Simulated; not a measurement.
# Cl6Rb2Mo2, r2SCAN: a self-consistent calculation at fixed positions

Program: an electronic-structure code (development build), plane waves with its own PAW datasets. The cell is a slab in vacuum. It was generated, and needn't be a real material.

## Input

Lengths are in Å, energies in eV and positions fractional. Keys for the starting density, mixing and convergence are left out.

```yaml
crystal:
  lattice:
    - [6.836361, 0.0, 0.0]
    - [-3.150789, -8.486255, 0.0]
    - [0.0, 0.0, 19.90679576]
  atoms:
    - { symbol: Cl, position: [0.079323, 0.171947, 0.46201894] }
    - { symbol: Cl, position: [0.154765, 0.850376, 0.52768126] }
    - { symbol: Cl, position: [0.932635, 0.429212, 0.57155669] }
    - { symbol: Cl, position: [0.804772, 0.622778, 0.4377946] }
    - { symbol: Cl, position: [0.464406, 0.435659, 0.57301014] }
    - { symbol: Cl, position: [0.684225, 0.839218, 0.53633984] }
    - { symbol: Rb, position: [0.579039, 0.16413, 0.46676149] }
    - { symbol: Rb, position: [0.302624, 0.589143, 0.42698986] }
    - { symbol: Mo, position: [0.816568, 0.650031, 0.54990287] }
    - { symbol: Mo, position: [0.922454, 0.886222, 0.44979846] }
kpoints:
  mp_grid: { grid: [3, 2, 1], shift: [0.5, 0.5, 0.0] }
magnetization:
  spin_polarized: false
scf:
  occupations: { method: fermi_dirac, width: 0.0195 }
  lower_state_search: "off"
hamiltonian:
  pseudopotentials: { kind: paw }
  xc: r2scan
efield:
  axis: 3
  dipole_correction: true
  amplitude: 0.14
basis:
  ecutwfc: 500
```

## Result

- Free energy: -22999.2053 eV per cell, -2299.9205 eV per atom (its zero depends on the PAW datasets)
- Energy extrapolated to zero smearing: -22999.1924 eV per cell
- Valence electrons: 88
- k-points at the start of the run: 3
- Spin: not polarised

Electrons near each atom are the smooth valence density's integral over a sphere (radii in Å: Cl 1.28, Rb 1.40, Mo 1.40). The spheres may overlap, only waves up to 11 Å⁻¹ are summed, and the values aren't ionic charges.

| Atom | Electrons |
|---|---|
| Cl 1 | 6.24 |
| Cl 2 | 6.36 |
| Cl 3 | 6.22 |
| Cl 4 | 6.52 |
| Cl 5 | 6.19 |
| Cl 6 | 6.47 |
| Rb 7 | 7.44 |
| Rb 8 | 7.44 |
| Mo 9 | 12.81 |
| Mo 10 | 12.89 |

Long-wave Fourier components of the smooth valence density, as its integral over the cell times exp(-iG·r), in electrons:

| h k l | d, Å | Re | Im |
|---|---|---|---|
| 0 0 1 | 19.907 | -81.7 | -1.02 |
| 0 0 2 | 9.953 | 64.5 | 1.79 |
| 0 1 0 | 8.486 | -6.71 | 20.1 |
| 0 1 1 | 7.806 | 5.47 | -24.8 |
| 0 1 -1 | 7.806 | 4.24 | -12.8 |
| 0 0 3 | 6.636 | -41.3 | -2.29 |
| 0 1 2 | 6.458 | -0.23 | 25.8 |
| 0 1 -2 | 6.458 | 0.28 | 4.52 |
| 1 0 0 | 6.409 | 15.0 | 17.6 |
| 1 -1 0 | 6.271 | 18.9 | -13.4 |
| 1 0 1 | 6.101 | -17.2 | -18.5 |
| 1 0 -1 | 6.101 | -11.1 | -14.8 |
| 1 -1 1 | 5.981 | -14.1 | 11.2 |
| 1 -1 -1 | 5.981 | -21.1 | 14.5 |

This state isn't known to be the ground state.
